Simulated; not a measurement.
# GdCuGa3, a composed functional: a self-consistent calculation at fixed positions

Program: an electronic-structure code (development build), plane waves with its own PAW datasets. The cell is disordered. It was generated, and needn't be a real material.

## Input

Lengths are in Å, energies in eV and positions fractional. Keys for the starting density, mixing and convergence are left out.

```yaml
crystal:
  lattice:
    - [4.37403, 0.185144, 0.11592]
    - [0.56379, 4.570338, -0.552808]
    - [0.236941, 0.240337, 4.661071]
  atoms:
    - { symbol: Gd, position: [0.270702, 0.14364, 0.593349] }
    - { symbol: Cu, position: [0.770844, 0.343005, 0.235918] }
    - { symbol: Ga, position: [0.247753, 0.542653, 0.096273] }
    - { symbol: Ga, position: [0.636637, 0.600502, 0.714664] }
    - { symbol: Ga, position: [0.736091, 0.846236, 0.154735] }
kpoints:
  mp_grid: { grid: [4, 4, 4], shift: [0.5, 0.0, 0.5] }
magnetization:
  spin_polarized: false
scf:
  occupations: { method: fermi_dirac }
  lower_state_search: "off"
hamiltonian:
  pseudopotentials: { kind: paw }
  xc: { exchange: b88, correlation: pbe }
basis:
  ecutwfc: 420
```

## Result

- Free energy: -27367.1531 eV per cell, -5473.4306 eV per atom (its zero depends on the PAW datasets)
- Energy extrapolated to zero smearing: -27366.7274 eV per cell
- Valence electrons: 76
- k-points at the start of the run: 32
- Spin: not polarised

Electrons near each atom are the smooth valence density's integral over a sphere (radii in Å: Gd 1.40, Cu 1.40, Ga 1.40). The spheres may overlap, only waves up to 11 Å⁻¹ are summed, and the values aren't ionic charges.

| Atom | Electrons |
|---|---|
| Gd 1 | 15.92 |
| Cu 2 | 18.86 |
| Ga 3 | 12.27 |
| Ga 4 | 12.27 |
| Ga 5 | 12.33 |

Long-wave Fourier components of the smooth valence density, as its integral over the cell times exp(-iG·r), in electrons:

| h k l | d, Å | Re | Im |
|---|---|---|---|
| 0 0 1 | 4.645 | 2.61 | -13.6 |
| 0 1 0 | 4.565 | -13.8 | -6.61 |
| 1 0 0 | 4.305 | -7.41 | 11.1 |
| 1 1 0 | 3.429 | -3.66 | -11.5 |
| 0 1 -1 | 3.387 | -4.28 | 6.32 |
| 1 0 1 | 3.311 | 19.0 | -1.76 |
| 0 1 1 | 3.139 | -14.4 | 16.5 |
| 1 0 -1 | 3.024 | -13.5 | 14.0 |
| 1 -1 0 | 2.901 | 7.29 | -1.29 |
| 1 1 1 | 2.779 | 15.7 | 5.13 |
| 1 1 -1 | 2.739 | -5.01 | 23.9 |
| 1 -1 1 | 2.591 | 2.02 | 34.5 |
| 1 -1 -1 | 2.348 | -13.5 | -4.50 |
| 0 0 2 | 2.323 | -16.4 | -27.4 |

This state isn't known to be the ground state.
